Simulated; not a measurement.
# K3AlF6, r2SCAN: a self-consistent calculation at fixed positions

Program: an electronic-structure code (development build), plane waves with its own PAW datasets. The cell is a known structure type with other elements put in, at an estimated volume. It was generated, and needn't be a real material.

## Input

Lengths are in Å, energies in eV and positions fractional. Keys for the starting density, mixing and convergence are left out.

```yaml
crystal:
  lattice:
    - [0.0, 4.470627, 4.470627]
    - [4.470627, 0.0, 4.470627]
    - [4.470627, 4.470627, 0.0]
  atoms:
    - { symbol: K, position: [0.75, 0.75, 0.75] }
    - { symbol: K, position: [0.25, 0.25, 0.25] }
    - { symbol: K, position: [0.0, 0.0, 0.0] }
    - { symbol: Al, position: [0.5, 0.5, 0.5] }
    - { symbol: F, position: [0.3067, 0.6933, 0.6933] }
    - { symbol: F, position: [0.6933, 0.3067, 0.6933] }
    - { symbol: F, position: [0.6933, 0.3067, 0.3067] }
    - { symbol: F, position: [0.3067, 0.6933, 0.3067] }
    - { symbol: F, position: [0.6933, 0.6933, 0.3067] }
    - { symbol: F, position: [0.3067, 0.3067, 0.6933] }
kpoints:
  mp_grid: { grid: [4, 4, 4], shift: [0.0, 0.0, 0.0] }
magnetization:
  spin_polarized: false
scf:
  occupations: { method: fermi_dirac, width: 0.1191 }
  lower_state_search: "off"
hamiltonian:
  pseudopotentials: { kind: paw }
  xc: r2scan
basis:
  ecutwfc: 500
```

## Result

- Free energy: -10042.0802 eV per cell, -1004.2080 eV per atom (its zero depends on the PAW datasets)
- Energy extrapolated to zero smearing: -10042.0802 eV per cell
- Valence electrons: 72
- k-points at the start of the run: 8
- Spin: not polarised

Electrons near each atom are the smooth valence density's integral over a sphere (radii in Å: K 1.40, Al 1.40, F 0.96). The spheres may overlap, only waves up to 11 Å⁻¹ are summed, and the values aren't ionic charges.

| Atom | Electrons |
|---|---|
| K 1 | 7.77 |
| K 2 | 7.77 |
| K 3 | 7.82 |
| Al 4 | 6.33 |
| F 5 | 6.81 |
| F 6 | 6.81 |
| F 7 | 6.81 |
| F 8 | 6.81 |
| F 9 | 6.81 |
| F 10 | 6.81 |

Long-wave Fourier components of the smooth valence density, as its integral over the cell times exp(-iG·r), in electrons:

| h k l | d, Å | Re | Im |
|---|---|---|---|
| 0 0 1 | 5.162 | -8.31 | 0.00 |
| 0 1 0 | 5.162 | -8.31 | 0.00 |
| 1 0 0 | 5.162 | -8.31 | 0.00 |
| 1 1 1 | 5.162 | -8.31 | 0.00 |
| 0 1 1 | 4.471 | 10.7 | 0.00 |
| 1 0 1 | 4.471 | 10.7 | 0.00 |
| 1 1 0 | 4.471 | 10.7 | 0.00 |
| 1 2 1 | 3.161 | 10.4 | 0.00 |
| 2 1 1 | 3.161 | 10.4 | 0.00 |
| 0 1 -1 | 3.161 | 10.4 | 0.00 |
| 1 0 -1 | 3.161 | 10.4 | 0.00 |
| 1 1 2 | 3.161 | 10.4 | 0.00 |
| 1 -1 0 | 3.161 | 10.4 | 0.00 |
| 0 1 2 | 2.696 | 6.23 | 0.00 |

This state isn't known to be the ground state.
